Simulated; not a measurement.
# Cu2Si2O6, PBE +U: a self-consistent calculation at fixed positions

Program: an electronic-structure code (development build), plane waves with its own PAW datasets. The cell is a known structure type with other elements put in, at an estimated volume. It was generated, and needn't be a real material.

## Input

Lengths are in Å, energies in eV and positions fractional. Keys for the starting density, mixing and convergence are left out.

```yaml
crystal:
  lattice:
    - [2.34112588, 4.05494596, 0.0]
    - [-2.34112588, 4.05494596, 0.0]
    - [-2.34112588, 1.35164563, 4.47499213]
  symmetry: { detect: false, time_reversal: true }
  atoms:
    - { symbol: Cu, position: [0.36029, 0.27942, 0.08087], spin: 1.0 }
    - { symbol: Cu, position: [0.63971, 0.72058, 0.91913], spin: -1.0 }
    - { symbol: Si, position: [0.15773, 0.68454, 0.47319] }
    - { symbol: Si, position: [0.84227, 0.31546, 0.52681] }
    - { symbol: O, position: [0.56256, 0.23448, 0.71868] }
    - { symbol: O, position: [0.20296, 0.84388, 0.71868] }
    - { symbol: O, position: [0.95316, 0.48428, 0.71868] }
    - { symbol: O, position: [0.43744, 0.76552, 0.28132] }
    - { symbol: O, position: [0.79704, 0.15612, 0.28132] }
    - { symbol: O, position: [0.04684, 0.51572, 0.28132] }
kpoints:
  mp_grid: { grid: [5, 5, 4], shift: [0.0, 0.5, 0.0] }
magnetization:
  spin_polarized: true
scf:
  occupations: { method: cold, width: 0.2043 }
  lower_state_search: standard
hamiltonian:
  pseudopotentials: { kind: paw }
  xc: pbe
  hubbard:
    projectors: all-electron-ortho-atomic
    sites: [{ species: Cu, l: d, u_eff: 5.95 }]
basis:
  ecutwfc: 420
```

## Result

- Free energy: -17926.0136 eV per cell, -1792.6014 eV per atom (its zero depends on the PAW datasets)
- Energy extrapolated to zero smearing: -17926.0136 eV per cell
- Valence electrons: 82
- k-points at the start of the run: 51
- Spin: collinear
- Total spin moment of the cell: about -2.0 μB

Electrons near each atom are the smooth valence density's integral over a sphere (radii in Å: Cu 1.40, Si 1.40, O 0.95). The spheres may overlap, only waves up to 11 Å⁻¹ are summed, and the values aren't ionic charges. The spin moments are the program's own, from other spheres that don't overlap.

| Atom | Electrons | Spin moment, μB |
|---|---|---|
| Cu 1 | 18.90 | -0.71 |
| Cu 2 | 18.90 | -0.71 |
| Si 3 | 6.73 | 0.00 |
| Si 4 | 6.73 | 0.00 |
| O 5 | 5.93 | -0.05 |
| O 6 | 5.92 | -0.10 |
| O 7 | 5.92 | -0.08 |
| O 8 | 5.93 | -0.05 |
| O 9 | 5.92 | -0.10 |
| O 10 | 5.92 | -0.08 |

Long-wave Fourier components of the smooth valence density, as its integral over the cell times exp(-iG·r), in electrons:

| h k l | d, Å | Re | Im |
|---|---|---|---|
| 0 0 1 | 4.475 | 18.5 | 0.00 |
| 1 0 0 | 3.882 | -15.2 | 0.00 |
| 0 1 1 | 3.882 | -15.1 | 0.00 |
| 1 1 0 | 3.882 | -15.1 | 0.00 |
| 1 0 -1 | 3.471 | -9.96 | 0.00 |
| 0 1 0 | 3.471 | -9.97 | 0.00 |
| 1 1 1 | 3.471 | -10.0 | 0.00 |
| 1 1 -1 | 2.586 | -24.0 | 0.00 |
| 0 1 2 | 2.586 | -24.0 | 0.00 |
| 1 0 1 | 2.586 | -24.1 | 0.00 |
| 1 -1 -1 | 2.341 | 15.6 | 0.00 |
| 1 2 1 | 2.341 | 15.6 | 0.00 |
| 2 1 0 | 2.341 | 15.7 | 0.00 |
| 0 1 -1 | 2.239 | 6.61 | 0.00 |

This state isn't known to be the ground state.
